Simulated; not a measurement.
# Cd2Se4O10, PBE: a self-consistent calculation at fixed positions

Program: an electronic-structure code (development build), plane waves with its own PAW datasets. The cell is a slab in vacuum. It was generated, and needn't be a real material.

## Input

Lengths are in Å, energies in eV and positions fractional. Keys for the starting density, mixing and convergence are left out.

```yaml
crystal:
  lattice:
    - [5.749349, 0.0, 0.0]
    - [2.255324, -6.471625, 0.0]
    - [0.0, 0.0, 21.8347668]
  atoms:
    - { symbol: Cd, position: [0.937021, 0.221596, 0.47720477] }
    - { symbol: Cd, position: [0.378031, 0.477848, 0.41669743] }
    - { symbol: Se, position: [0.432758, 0.944516, 0.38928742] }
    - { symbol: Se, position: [0.476765, 0.338357, 0.58666045] }
    - { symbol: Se, position: [0.860166, 0.743087, 0.50920323] }
    - { symbol: Se, position: [0.222685, 0.913316, 0.58366457] }
    - { symbol: O, position: [0.376866, 0.803094, 0.44258592] }
    - { symbol: O, position: [0.610781, 0.102468, 0.61071258] }
    - { symbol: O, position: [0.860912, 0.918192, 0.4552432] }
    - { symbol: O, position: [0.115343, 0.138293, 0.57462489] }
    - { symbol: O, position: [0.267532, 0.197999, 0.42598152] }
    - { symbol: O, position: [0.557527, 0.348021, 0.5018921] }
    - { symbol: O, position: [0.002432, 0.511571, 0.46897179] }
    - { symbol: O, position: [0.732366, 0.364374, 0.39438365] }
    - { symbol: O, position: [0.645948, 0.496772, 0.60326792] }
    - { symbol: O, position: [0.035516, 0.740215, 0.56008041] }
kpoints:
  mp_grid: { grid: [4, 3, 1], shift: [0.0, 0.5, 0.0] }
magnetization:
  spin_polarized: false
scf:
  occupations: { method: fermi_dirac }
  lower_state_search: "off"
hamiltonian:
  pseudopotentials: { kind: paw }
  xc: pbe
efield:
  axis: 3
  dipole_correction: true
basis:
  ecutwfc: 420
```

## Result

- Free energy: -44038.2675 eV per cell, -2752.3917 eV per atom (its zero depends on the PAW datasets)
- Energy extrapolated to zero smearing: -44038.0645 eV per cell
- Valence electrons: 164
- k-points at the start of the run: 7
- Spin: not polarised

Electrons near each atom are the smooth valence density's integral over a sphere (radii in Å: Cd 1.40, Se 1.40, O 0.95). The spheres may overlap, only waves up to 11 Å⁻¹ are summed, and the values aren't ionic charges.

| Atom | Electrons |
|---|---|
| Cd 1 | 18.87 |
| Cd 2 | 18.88 |
| Se 3 | 15.86 |
| Se 4 | 16.48 |
| Se 5 | 17.58 |
| Se 6 | 16.45 |
| O 7 | 5.76 |
| O 8 | 5.73 |
| O 9 | 5.72 |
| O 10 | 5.98 |
| O 11 | 5.59 |
| O 12 | 5.62 |
| O 13 | 5.70 |
| O 14 | 5.48 |
| O 15 | 5.61 |
| O 16 | 6.07 |

Long-wave Fourier components of the smooth valence density, as its integral over the cell times exp(-iG·r), in electrons:

| h k l | d, Å | Re | Im |
|---|---|---|---|
| 0 0 1 | 21.835 | -145 | -4.64 |
| 0 0 2 | 10.917 | 96.9 | 7.87 |
| 0 0 3 | 7.278 | -36.9 | -9.27 |
| 0 1 0 | 6.472 | 0.70 | -14.0 |
| 0 1 1 | 6.205 | 1.32 | 15.4 |
| 0 1 -1 | 6.205 | -0.41 | 8.25 |
| 0 1 2 | 5.567 | -3.16 | -13.2 |
| 0 1 -2 | 5.567 | -2.99 | 0.86 |
| 0 0 4 | 5.459 | -13.6 | 9.63 |
| 1 0 0 | 5.429 | -11.0 | -10.0 |
| 1 0 1 | 5.269 | 0.35 | 12.3 |
| 1 0 -1 | 5.269 | 7.42 | 1.50 |
| 1 1 0 | 5.059 | 18.0 | 0.58 |
| 1 1 1 | 4.928 | -21.8 | 5.72 |

This state isn't known to be the ground state.
